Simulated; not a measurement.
# Pb2F2Cr2, a composed functional: a self-consistent calculation at fixed positions

Program: an electronic-structure code (development build), plane waves with its own PAW datasets. The cell is a known structure type with other elements put in, at an estimated volume. It was generated, and needn't be a real material.

## Input

Lengths are in Å, energies in eV and positions fractional. Keys for the starting density, mixing and convergence are left out.

```yaml
crystal:
  lattice:
    - [3.84630986, 0.0, 0.0]
    - [0.0, 3.84630986, 0.0]
    - [0.0, 0.0, 6.77272831]
  atoms:
    - { symbol: Pb, position: [0.0, 0.5, 0.2] }
    - { symbol: Pb, position: [0.5, 0.0, 0.8] }
    - { symbol: F, position: [0.0, 0.0, 0.0] }
    - { symbol: F, position: [0.5, 0.5, 0.0] }
    - { symbol: Cr, position: [0.0, 0.5, 0.65] }
    - { symbol: Cr, position: [0.5, 0.0, 0.35] }
kpoints:
  mp_grid: { grid: [5, 5, 3], shift: [0.5, 0.5, 0.5] }
magnetization:
  spin_polarized: false
scf:
  occupations: { method: gaussian, width: 0.075 }
  lower_state_search: "off"
hamiltonian:
  pseudopotentials: { kind: paw }
  xc: { exchange: pbe, correlation: pbe }
basis:
  ecutwfc: 420
```

## Result

- Free energy: -32176.2329 eV per cell, -5362.7055 eV per atom (its zero depends on the PAW datasets)
- Energy extrapolated to zero smearing: -32176.2137 eV per cell
- Valence electrons: 70
- k-points at the start of the run: 12
- Spin: not polarised

Electrons near each atom are the smooth valence density's integral over a sphere (radii in Å: Pb 1.40, F 0.96, Cr 1.40). The spheres may overlap, only waves up to 11 Å⁻¹ are summed, and the values aren't ionic charges.

| Atom | Electrons |
|---|---|
| Pb 1 | 12.10 |
| Pb 2 | 12.10 |
| F 3 | 6.74 |
| F 4 | 6.74 |
| Cr 5 | 12.92 |
| Cr 6 | 12.92 |

Long-wave Fourier components of the smooth valence density, as its integral over the cell times exp(-iG·r), in electrons:

| h k l | d, Å | Re | Im |
|---|---|---|---|
| 0 0 1 | 6.773 | 5.62 | 0.00 |
| 0 0 2 | 3.386 | -8.35 | 0.00 |
| 0 1 1 | 3.345 | 0.00 | -0.33 |
| 0 1 -1 | 3.345 | 0.00 | 0.33 |
| 1 0 1 | 3.345 | 0.00 | 0.33 |
| 1 0 -1 | 3.345 | 0.00 | -0.33 |
| 1 1 0 | 2.720 | -20.4 | 0.00 |
| 1 -1 0 | 2.720 | -20.4 | 0.00 |
| 0 1 2 | 2.542 | 0.00 | 23.0 |
| 0 1 -2 | 2.542 | 0.00 | -23.0 |
| 1 0 2 | 2.542 | 0.00 | -23.0 |
| 1 0 -2 | 2.542 | 0.00 | 23.0 |
| 1 1 1 | 2.524 | 15.7 | 0.00 |
| 1 1 -1 | 2.524 | 15.7 | 0.00 |

This state isn't known to be the ground state.
